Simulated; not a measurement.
# Sr2NiO4, r2SCAN +U with spin-orbit coupling: a self-consistent calculation at fixed positions

Program: an electronic-structure code (development build), plane waves with its own PAW datasets. The cell is a known structure type with other elements put in, then strained and with its atoms displaced. It was generated, and needn't be a real material.

## Input

Lengths are in Å, energies in eV and positions fractional. Keys for the starting density, mixing and convergence are left out.

```yaml
crystal:
  lattice:
    - [-0.021587, 3.833688, 0.049868]
    - [3.729186, -0.021587, 0.006796]
    - [1.842649, 1.824233, -6.353341]
  atoms:
    - { symbol: Sr, position: [0.341006, 0.353562, 0.294877] }
    - { symbol: Sr, position: [0.63555, 0.646564, 0.703243] }
    - { symbol: Ni, position: [0.008132, 0.995827, 0.001469], spin: 2, spin_axis: [0.26853, 0.26584, -0.92586] }
    - { symbol: O, position: [0.491944, 0.986699, 0.005832] }
    - { symbol: O, position: [0.970872, 0.455812, 0.006333] }
    - { symbol: O, position: [0.18448, 0.170046, 0.679287] }
    - { symbol: O, position: [0.841874, 0.845217, 0.322739] }
kpoints:
  mp_grid: { grid: [5, 5, 3], shift: [0.0, 0.5, 0.0] }
magnetization:
  noncollinear: true
  spin_orbit: true
scf:
  occupations: { method: fermi_dirac }
hamiltonian:
  pseudopotentials: { kind: paw_fr }
  xc: r2scan
  hubbard:
    projectors: all-electron-ortho-atomic
    sites: [{ species: Ni, l: d, u: 2.31, j: 0.67 }]
basis:
  ecutwfc: 500
```

## Result

- Free energy: -15223.3129 eV per cell, -2174.7590 eV per atom (its zero depends on the PAW datasets)
- Energy extrapolated to zero smearing: -15223.2705 eV per cell
- Valence electrons: 62
- k-points at the start of the run: 75
- Spin: spinor wavefunctions
- Total spin moment of the cell: about (0.0, 0.0, 0.0) μB

Electrons near each atom are the smooth valence density's integral over a sphere (radii in Å: Sr 1.40, Ni 1.38, O 0.95). The spheres may overlap, only waves up to 11 Å⁻¹ are summed, and the values aren't ionic charges. The spin moments are the program's own, under a smooth weight round each atom that overlaps its neighbours', so an atom can show some of a neighbour's spin and they needn't add up to the total.

| Atom | Electrons | Spin moment (x, y, z), μB |
|---|---|---|
| Sr 1 | 8.12 | 0.00, 0.00, 0.00 |
| Sr 2 | 8.11 | 0.00, 0.00, 0.00 |
| Ni 3 | 18.57 | 0.21, 0.21, -0.72 |
| O 4 | 5.68 | -0.04, -0.04, 0.16 |
| O 5 | 5.73 | -0.04, -0.04, 0.15 |
| O 6 | 5.62 | -0.03, -0.03, 0.12 |
| O 7 | 5.62 | -0.04, -0.04, 0.13 |

Eigenvalues of the Hubbard occupation matrices (spin and orbital together):

- Ni 3 3d: 0.29 0.34 0.75 0.79 0.98 0.99 1.00 1.00 1.00 1.00

Long-wave Fourier components of the smooth valence density, as its integral over the cell times exp(-iG·r), in electrons:

| h k l | d, Å | Re | Im |
|---|---|---|---|
| 0 0 1 | 6.380 | 18.4 | -0.59 |
| 1 0 0 | 3.697 | 12.2 | -1.01 |
| 1 0 1 | 3.645 | 13.4 | -1.29 |
| 0 1 0 | 3.583 | 12.9 | -0.83 |
| 0 1 1 | 3.576 | 13.2 | -1.01 |
| 0 0 2 | 3.190 | 8.65 | -0.99 |
| 1 0 -1 | 2.885 | 12.4 | 1.27 |
| 1 0 2 | 2.811 | 12.3 | 1.15 |
| 0 1 -1 | 2.809 | 12.5 | -0.07 |
| 0 1 2 | 2.799 | 12.4 | -0.09 |
| 1 -1 0 | 2.688 | 20.7 | -0.15 |
| 1 1 1 | 2.657 | 20.8 | -3.06 |
| 1 -1 -1 | 2.491 | -1.63 | -0.67 |
| 1 1 0 | 2.471 | -1.10 | -2.21 |

This state isn't known to be the ground state.
